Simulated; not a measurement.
# Gd4Si8, PBE: a self-consistent calculation at fixed positions

Program: an electronic-structure code (development build), plane waves with its own PAW datasets. The cell is a known structure type with other elements put in, at an estimated volume. It was generated, and needn't be a real material.

## Input

Lengths are in Å, energies in eV and positions fractional. Keys for the starting density, mixing and convergence are left out.

```yaml
crystal:
  lattice:
    - [3.8306526, 3.8306526, 7.6613052]
    - [7.6613052, 3.8306526, 3.8306526]
    - [3.8306526, 7.6613052, 3.8306526]
  atoms:
    - { symbol: Gd, position: [0.0, 0.0, 0.0], spin: 7.0 }
    - { symbol: Gd, position: [0.5, 0.5, 0.5], spin: 7.0 }
    - { symbol: Gd, position: [0.125, 0.125, 0.125], spin: 7.0 }
    - { symbol: Gd, position: [0.625, 0.625, 0.625], spin: 7.0 }
    - { symbol: Si, position: [0.3125, 0.3125, 0.3125], spin: 0.0 }
    - { symbol: Si, position: [0.8125, 0.8125, 0.8125], spin: 0.0 }
    - { symbol: Si, position: [0.0625, 0.5625, 0.0625], spin: 0.0 }
    - { symbol: Si, position: [0.5625, 0.0625, 0.5625], spin: 0.0 }
    - { symbol: Si, position: [0.0625, 0.5625, 0.5625], spin: 0.0 }
    - { symbol: Si, position: [0.5625, 0.0625, 0.0625], spin: 0.0 }
    - { symbol: Si, position: [0.0625, 0.0625, 0.5625], spin: 0.0 }
    - { symbol: Si, position: [0.5625, 0.5625, 0.0625], spin: 0.0 }
kpoints:
  mp_grid: { grid: [4, 4, 4], shift: [0.0, 0.0, 0.0] }
magnetization:
  spin_polarized: true
scf:
  occupations: { method: fermi_dirac, width: 0.1192 }
hamiltonian:
  pseudopotentials: { kind: paw }
  xc: pbe
basis:
  ecutwfc: 420
```

## Result

- Free energy: -42419.8768 eV per cell, -3534.9897 eV per atom (its zero depends on the PAW datasets)
- Energy extrapolated to zero smearing: -42419.6914 eV per cell
- Valence electrons: 104
- k-points at the start of the run: 13
- Spin: collinear
- Total spin moment of the cell: about 27.9 μB

Electrons near each atom are the smooth valence density's integral over a sphere (radii in Å: Gd 1.40, Si 1.40). The spheres may overlap, only waves up to 11 Å⁻¹ are summed, and the values aren't ionic charges. The spin moments are the program's own, from other spheres that don't overlap.

| Atom | Electrons | Spin moment, μB |
|---|---|---|
| Gd 1 | 15.85 | 6.96 |
| Gd 2 | 15.85 | 6.96 |
| Gd 3 | 15.85 | 6.96 |
| Gd 4 | 15.85 | 6.96 |
| Si 5 | 3.32 | -0.04 |
| Si 6 | 3.32 | -0.04 |
| Si 7 | 3.33 | -0.05 |
| Si 8 | 3.33 | -0.05 |
| Si 9 | 3.33 | -0.05 |
| Si 10 | 3.33 | -0.05 |
| Si 11 | 3.33 | -0.05 |
| Si 12 | 3.33 | -0.05 |

Long-wave Fourier components of the smooth valence density, as its integral over the cell times exp(-iG·r), in electrons:

| h k l | d, Å | Re | Im |
|---|---|---|---|
| 2 2 2 | 4.423 | 20.7 | 20.7 |
| 1 0 1 | 4.423 | 20.7 | -20.7 |
| 1 1 0 | 4.423 | 20.7 | -20.7 |
| 0 1 1 | 4.423 | 20.7 | -20.7 |
| 3 3 2 | 2.709 | 37.7 | 0.00 |
| 0 1 -1 | 2.709 | 37.7 | 0.00 |
| 1 0 -1 | 2.709 | 37.7 | 0.00 |
| 1 -1 0 | 2.709 | 37.7 | 0.00 |
| 2 3 3 | 2.709 | 37.7 | 0.00 |
| 3 2 3 | 2.709 | 37.7 | 0.00 |
| 3 1 2 | 2.310 | 16.8 | 16.8 |
| 4 3 3 | 2.310 | 16.8 | -16.8 |
| 0 0 2 | 2.310 | 16.8 | -16.8 |
| 0 2 0 | 2.310 | 16.8 | -16.8 |

This state isn't known to be the ground state.
